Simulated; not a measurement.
# O2F2Zn2Sb2, PBE: a self-consistent calculation at fixed positions

Program: an electronic-structure code (development build), plane waves with its own PAW datasets. The cell is a known structure type with other elements put in, then strained and with its atoms displaced. It was generated, and needn't be a real material.

## Input

Lengths are in Å, energies in eV and positions fractional. Keys for the starting density, mixing and convergence are left out.

```yaml
crystal:
  lattice:
    - [3.809576, 0.006306, 0.000394]
    - [0.006306, 3.848753, -0.014113]
    - [0.000868, -0.031094, 8.445416]
  atoms:
    - { symbol: O, position: [0.754602, 0.764378, 0.352546] }
    - { symbol: O, position: [0.25282, 0.265235, 0.646184] }
    - { symbol: F, position: [0.243412, 0.767581, 0.502385] }
    - { symbol: F, position: [0.745775, 0.253587, 0.487423] }
    - { symbol: Zn, position: [0.241588, 0.735801, 0.990628] }
    - { symbol: Zn, position: [0.718846, 0.260455, 0.000656] }
    - { symbol: Sb, position: [0.254746, 0.244854, 0.166817] }
    - { symbol: Sb, position: [0.763624, 0.742003, 0.837465] }
kpoints:
  mp_grid: { grid: [5, 5, 2], shift: [0.5, 0.0, 0.0] }
magnetization:
  spin_polarized: false
scf:
  occupations: { method: fermi_dirac }
  lower_state_search: "off"
hamiltonian:
  pseudopotentials: { kind: paw }
  xc: pbe
basis:
  ecutwfc: 420
```

## Result

- Free energy: -22338.7585 eV per cell, -2792.3448 eV per atom (its zero depends on the PAW datasets)
- Energy extrapolated to zero smearing: -22338.5727 eV per cell
- Valence electrons: 80
- k-points at the start of the run: 26
- Spin: not polarised

Electrons near each atom are the smooth valence density's integral over a sphere (radii in Å: O 0.95, F 0.96, Zn 1.40, Sb 1.40). The spheres may overlap, only waves up to 11 Å⁻¹ are summed, and the values aren't ionic charges.

| Atom | Electrons |
|---|---|
| O 1 | 5.11 |
| O 2 | 5.11 |
| F 3 | 6.40 |
| F 4 | 6.40 |
| Zn 5 | 12.20 |
| Zn 6 | 12.20 |
| Sb 7 | 13.29 |
| Sb 8 | 13.40 |

Long-wave Fourier components of the smooth valence density, as its integral over the cell times exp(-iG·r), in electrons:

| h k l | d, Å | Re | Im |
|---|---|---|---|
| 0 0 1 | 8.445 | 16.0 | -0.02 |
| 0 0 2 | 4.223 | 18.6 | 2.11 |
| 0 1 0 | 3.849 | -1.16 | -0.06 |
| 1 0 0 | 3.810 | -0.61 | -0.20 |
| 0 1 -1 | 3.512 | 8.60 | 1.68 |
| 0 1 1 | 3.493 | -12.5 | -1.16 |
| 1 0 1 | 3.473 | -9.35 | 0.97 |
| 1 0 -1 | 3.472 | 7.13 | -0.71 |
| 0 1 -2 | 2.855 | 22.1 | 0.32 |
| 0 1 2 | 2.834 | -23.6 | 0.29 |
| 1 0 2 | 2.829 | -23.9 | 1.28 |
| 1 0 -2 | 2.828 | 21.3 | -0.89 |
| 0 0 3 | 2.815 | -3.33 | 1.12 |
| 1 1 0 | 2.712 | 1.75 | 3.02 |

This state isn't known to be the ground state.
